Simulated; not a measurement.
# N2Cd, PBE: a self-consistent calculation at fixed positions

Program: an electronic-structure code (development build), plane waves with its own PAW datasets. The cell is a known structure type with other elements put in, then strained and with its atoms displaced. It was generated, and needn't be a real material.

## Input

Lengths are in Å, energies in eV and positions fractional. Keys for the starting density, mixing and convergence are left out.

```yaml
crystal:
  lattice:
    - [-0.033913, 2.647283, 0.012139]
    - [2.65669, -0.033913, -0.033762]
    - [1.390461, 1.278256, -6.621646]
  atoms:
    - { symbol: "N", position: [0.366806, 0.376921, 0.366457] }
    - { symbol: "N", position: [0.63715, 0.698485, 0.663573] }
    - { symbol: Cd, position: [0.958297, 0.02253, 0.991273] }
kpoints:
  mp_grid: { grid: [7, 7, 3], shift: [0.0, 0.5, 0.5] }
magnetization:
  spin_polarized: false
scf:
  occupations: { method: fermi_dirac }
  lower_state_search: "off"
hamiltonian:
  pseudopotentials: { kind: paw }
  xc: pbe
basis:
  ecutwfc: 420
```

## Result

- Free energy: -9012.4018 eV per cell, -3004.1339 eV per atom (its zero depends on the PAW datasets)
- Energy extrapolated to zero smearing: -9012.3603 eV per cell
- Valence electrons: 30
- k-points at the start of the run: 74
- Spin: not polarised

Electrons near each atom are the smooth valence density's integral over a sphere (radii in Å: N 1.02, Cd 1.40). The spheres may overlap, only waves up to 11 Å⁻¹ are summed, and the values aren't ionic charges.

| Atom | Electrons |
|---|---|
| N 1 | 4.04 |
| N 2 | 4.09 |
| Cd 3 | 18.76 |

Long-wave Fourier components of the smooth valence density, as its integral over the cell times exp(-iG·r), in electrons:

| h k l | d, Å | Re | Im |
|---|---|---|---|
| 0 0 1 | 6.609 | 12.6 | 1.51 |
| 0 0 2 | 3.305 | 12.2 | 1.93 |
| 0 1 1 | 2.616 | 10.1 | -0.40 |
| 1 0 0 | 2.599 | 8.01 | 3.18 |
| 0 1 0 | 2.591 | 9.06 | -0.99 |
| 1 0 1 | 2.591 | 10.3 | 3.85 |
| 0 1 2 | 2.299 | 14.9 | -2.20 |
| 1 0 -1 | 2.277 | 15.0 | 2.58 |
| 1 0 2 | 2.260 | 14.0 | 3.03 |
| 0 1 -1 | 2.250 | 14.8 | -2.69 |
| 0 0 3 | 2.203 | 14.2 | 0.56 |
| 1 -1 0 | 1.899 | 11.2 | 4.14 |
| 0 1 3 | 1.897 | 6.41 | 1.50 |
| 1 0 -2 | 1.878 | 6.78 | 0.98 |

This state isn't known to be the ground state.
